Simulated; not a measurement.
# Bi4Rh2, HSE06: a self-consistent calculation at fixed positions

Program: an electronic-structure code (development build), plane waves with its own PAW datasets. The cell is a known structure type with other elements put in, at an estimated volume. It was generated, and needn't be a real material.

## Input

Lengths are in Å, energies in eV and positions fractional. Keys for the starting density, mixing and convergence are left out.

```yaml
crystal:
  lattice:
    - [0.0, 0.0, 6.10283143]
    - [5.24599471, -3.05801075, 3.05141571]
    - [5.24599471, 3.05801075, -3.05141571]
  atoms:
    - { symbol: Bi, position: [0.2088, 0.9094, 0.327] }
    - { symbol: Bi, position: [0.7912, 0.0906, 0.673] }
    - { symbol: Bi, position: [0.2912, 0.327, 0.9094] }
    - { symbol: Bi, position: [0.7088, 0.673, 0.0906] }
    - { symbol: Rh, position: [0.25, 0.0, 0.0], spin: 1.0 }
    - { symbol: Rh, position: [0.75, 0.0, 0.0], spin: 1.0 }
kpoints:
  mp_grid: { grid: [3, 2, 2], shift: [0, 0, 0] }
magnetization:
  spin_polarized: true
scf:
  occupations: { method: fermi_dirac }
hamiltonian:
  pseudopotentials: { kind: paw }
  xc: hse06
basis:
  ecutwfc: 420
```

## Result

The hybrid ran on the mesh above. Its free energy and density were then corrected to a 4×4×4 mesh, by adding the change that a PBE run showed between the two meshes.

- Free energy: -62405.3835 eV per cell, -10400.8973 eV per atom (its zero depends on the PAW datasets)
- Valence electrons: 94
- Spin: collinear, with every site's spin moment under 0.01 μB

Electrons near each atom are the smooth valence density's integral over a sphere (radii in Å: Bi 1.40, Rh 1.40). The spheres may overlap, only waves up to 11 Å⁻¹ are summed, and the values aren't ionic charges.

| Atom | Electrons |
|---|---|
| Bi 1 | 13.12 |
| Bi 2 | 13.12 |
| Bi 3 | 13.12 |
| Bi 4 | 13.12 |
| Rh 5 | 17.19 |
| Rh 6 | 17.19 |

Long-wave Fourier components of the smooth valence density, as its integral over the cell times exp(-iG·r), in electrons:

| h k l | d, Å | Re | Im |
|---|---|---|---|
| 0 0 1 | 5.284 | 38.1 | 0.00 |
| 0 1 0 | 5.284 | 38.1 | 0.00 |
| 0 1 1 | 5.246 | 33.0 | 0.00 |
| 1 1 1 | 3.335 | -33.6 | 0.00 |
| 1 -1 -1 | 3.335 | 33.6 | 0.00 |
| 1 2 0 | 3.335 | 33.6 | 0.00 |
| 1 0 -2 | 3.335 | -33.6 | 0.00 |
| 0 1 -1 | 3.058 | -6.23 | 0.00 |
| 2 1 -1 | 3.051 | 9.95 | 0.00 |
| 0 1 2 | 3.036 | 16.9 | 0.00 |
| 0 2 1 | 3.036 | 16.9 | 0.00 |
| 1 0 1 | 2.646 | -8.90 | 0.00 |
| 1 -1 0 | 2.646 | 8.90 | 0.00 |
| 1 1 -2 | 2.646 | -8.91 | 0.00 |

This state isn't known to be the ground state.
